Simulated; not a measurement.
# SAgNa2, r2SCAN: a self-consistent calculation at fixed positions

Program: an electronic-structure code (development build), plane waves with its own PAW datasets. The system is an isolated atom, molecule or cluster in a periodic box.

## Input

Lengths are in Å, energies in eV and positions fractional. Keys for the starting density, mixing and convergence are left out.

```yaml
crystal:
  lattice:
    - [11.677522, 0.0, 0.0]
    - [0.0, 10.691366, 0.0]
    - [0.0, 0.0, 10.68666]
  atoms:
    - { symbol: S, position: [0.534187174, 0.434402256, 0.561758104], spin: 0.25 }
    - { symbol: Ag, position: [0.346995359, 0.361394829, 0.640914517], spin: 0.25 }
    - { symbol: Na, position: [0.409506032, 0.638605171, 0.495289076], spin: 0.25 }
    - { symbol: Na, position: [0.653004641, 0.561913421, 0.359085483], spin: 0.25 }
kpoints:
  mp_grid: { grid: [1, 1, 1], shift: [0.0, 0.0, 0.0] }
magnetization:
  spin_polarized: true
scf:
  occupations: { method: fermi_dirac, width: 0.0406 }
hamiltonian:
  pseudopotentials: { kind: paw }
  xc: r2scan
basis:
  ecutwfc: 500
```

## Result

- Free energy: -11484.8857 eV per cell, -2871.2214 eV per atom (its zero depends on the PAW datasets)
- Energy extrapolated to zero smearing: -11484.8856 eV per cell
- Valence electrons: 43
- k-points at the start of the run: 1
- Spin: collinear
- Total spin moment of the cell: about 1.0 μB

Electrons near each atom are the smooth valence density's integral over a sphere (radii in Å: S 1.32, Ag 1.40, Na 1.40). The spheres may overlap, only waves up to 11 Å⁻¹ are summed, and the values aren't ionic charges. The spin moments are the program's own, from other spheres that don't overlap.

| Atom | Electrons | Spin moment, μB |
|---|---|---|
| S 1 | 5.15 | 0.05 |
| Ag 2 | 17.90 | 0.04 |
| Na 3 | 8.18 | 0.02 |
| Na 4 | 8.13 | 0.06 |

Long-wave Fourier components of the smooth valence density, as its integral over the cell times exp(-iG·r), in electrons:

| h k l | d, Å | Re | Im |
|---|---|---|---|
| 1 0 0 | 11.678 | -28.7 | -11.4 |
| 0 1 0 | 10.691 | -30.7 | -6.87 |
| 0 0 1 | 10.687 | -31.0 | 9.75 |
| 1 1 0 | 7.886 | 10.8 | 7.89 |
| 1 -1 0 | 7.886 | 30.5 | 2.03 |
| 1 0 1 | 7.884 | 37.4 | 2.09 |
| 1 0 -1 | 7.884 | 5.87 | 14.3 |
| 0 1 1 | 7.558 | 36.0 | -2.36 |
| 0 1 -1 | 7.558 | 8.29 | 7.39 |
| 1 1 1 | 6.345 | -30.1 | -7.16 |
| 1 1 -1 | 6.345 | 8.40 | -1.19 |
| 1 -1 1 | 6.345 | -23.3 | 6.31 |
| 1 -1 -1 | 6.345 | -17.2 | -12.9 |
| 2 0 0 | 5.839 | -0.26 | 13.3 |

This state isn't known to be the ground state.
